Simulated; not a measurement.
# CaCo2Bi2, PBE: a self-consistent calculation at fixed positions

Program: an electronic-structure code (development build), plane waves with its own PAW datasets. The cell is a known structure type with other elements put in, then strained and with its atoms displaced. It was generated, and needn't be a real material.

## Input

Lengths are in Å, energies in eV and positions fractional. Keys for the starting density, mixing and convergence are left out.

```yaml
crystal:
  lattice:
    - [4.646382, -0.017714, 0.023671]
    - [-2.338532, 4.054347, 0.001982]
    - [0.038342, 0.025844, 7.57566]
  atoms:
    - { symbol: Ca, position: [0.861209, 0.885991, 0.994607] }
    - { symbol: Co, position: [0.360194, 0.762537, 0.670573] }
    - { symbol: Co, position: [0.753489, 0.345928, 0.338768] }
    - { symbol: Bi, position: [0.224902, 0.611042, 0.224315] }
    - { symbol: Bi, position: [0.675107, 0.36779, 0.750278] }
kpoints:
  mp_grid: { grid: [5, 5, 3], shift: [0.0, 0.5, 0.0] }
magnetization:
  spin_polarized: false
scf:
  occupations: { method: gaussian, width: 0.1102 }
  lower_state_search: "off"
hamiltonian:
  pseudopotentials: { kind: paw }
  xc: pbe
basis:
  ecutwfc: 420
```

## Result

- Free energy: -36857.6592 eV per cell, -7371.5318 eV per atom (its zero depends on the PAW datasets)
- Energy extrapolated to zero smearing: -36857.6360 eV per cell
- Valence electrons: 74
- k-points at the start of the run: 38
- Spin: not polarised

Electrons near each atom are the smooth valence density's integral over a sphere (radii in Å: Ca 1.40, Co 1.39, Bi 1.40). The spheres may overlap, only waves up to 11 Å⁻¹ are summed, and the values aren't ionic charges.

| Atom | Electrons |
|---|---|
| Ca 1 | 8.49 |
| Co 2 | 16.20 |
| Co 3 | 16.71 |
| Bi 4 | 13.22 |
| Bi 5 | 12.95 |

Long-wave Fourier components of the smooth valence density, as its integral over the cell times exp(-iG·r), in electrons:

| h k l | d, Å | Re | Im |
|---|---|---|---|
| 0 0 1 | 7.575 | -5.29 | 0.94 |
| 0 1 0 | 4.045 | -16.5 | 6.10 |
| 1 -1 0 | 4.042 | -28.1 | -1.40 |
| 1 0 0 | 4.016 | -7.31 | 7.68 |
| 0 0 2 | 3.788 | -26.2 | -1.79 |
| 0 1 1 | 3.579 | -1.70 | 13.1 |
| 1 -1 1 | 3.575 | 17.9 | 5.92 |
| 1 0 1 | 3.566 | 11.4 | -12.3 |
| 1 -1 -1 | 3.558 | 14.9 | -1.62 |
| 0 1 -1 | 3.558 | 15.9 | -3.86 |
| 1 0 -1 | 3.530 | 4.70 | 14.6 |
| 0 1 2 | 2.774 | 36.7 | -2.87 |
| 1 0 2 | 2.772 | -11.5 | 10.7 |
| 1 -1 2 | 2.772 | 35.9 | 3.49 |

This state isn't known to be the ground state.
